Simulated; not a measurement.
# Ag2, PBEsol: a self-consistent calculation at fixed positions

Program: an electronic-structure code (development build), plane waves with its own PAW datasets. The cell is a known structure type with other elements put in, then strained and with its atoms displaced. It was generated, and needn't be a real material.

## Input

Lengths are in Å, energies in eV and positions fractional. Keys for the starting density, mixing and convergence are left out.

```yaml
crystal:
  lattice:
    - [4.665747, 0.732378, 2.016272]
    - [-1.622058, 0.974315, 2.063412]
    - [0.054655, -1.710577, 1.999167]
  atoms:
    - { symbol: Ag, position: [0.960902, 0.912741, 0.071295] }
    - { symbol: Ag, position: [0.523291, 0.519445, 0.992996] }
kpoints:
  mp_grid: { grid: [4, 7, 7], shift: [0.5, 0.0, 0.5] }
magnetization:
  spin_polarized: false
scf:
  occupations: { method: methfessel_paxton, width: 0.2655 }
  lower_state_search: "off"
hamiltonian:
  pseudopotentials: { kind: paw }
  xc: pbesol
basis:
  ecutwfc: 420
```

## Result

- Free energy: -15043.7392 eV per cell, -7521.8696 eV per atom (its zero depends on the PAW datasets)
- Energy extrapolated to zero smearing: -15043.7393 eV per cell
- Valence electrons: 38
- k-points at the start of the run: 98
- Spin: not polarised

Electrons near each atom are the smooth valence density's integral over a sphere (radii in Å: Ag 1.40). The spheres may overlap, only waves up to 11 Å⁻¹ are summed, and the values aren't ionic charges.

| Atom | Electrons |
|---|---|
| Ag 1 | 18.30 |
| Ag 2 | 18.30 |

Long-wave Fourier components of the smooth valence density, as its integral over the cell times exp(-iG·r), in electrons:

| h k l | d, Å | Re | Im |
|---|---|---|---|
| 1 0 0 | 4.802 | -0.31 | 6.23 |
| 1 -1 0 | 2.566 | 21.6 | -3.56 |
| 0 1 0 | 2.544 | -1.53 | 7.08 |
| 1 0 1 | 2.445 | -0.16 | -1.02 |
| 2 0 0 | 2.401 | 19.0 | 1.90 |
| 0 0 1 | 2.372 | 19.4 | -3.98 |
| 0 1 1 | 2.202 | -0.02 | 1.68 |
| 2 -1 0 | 2.059 | 0.12 | 1.02 |
| 1 1 1 | 2.033 | 16.3 | 0.99 |
| 2 0 1 | 2.026 | 16.7 | -1.72 |
| 1 1 0 | 2.025 | 14.1 | 3.79 |
| 1 -1 -1 | 1.971 | 16.2 | 0.63 |
| 1 0 -1 | 1.908 | -1.67 | 6.49 |
| 2 1 1 | 1.657 | -0.63 | 5.68 |

This state isn't known to be the ground state.
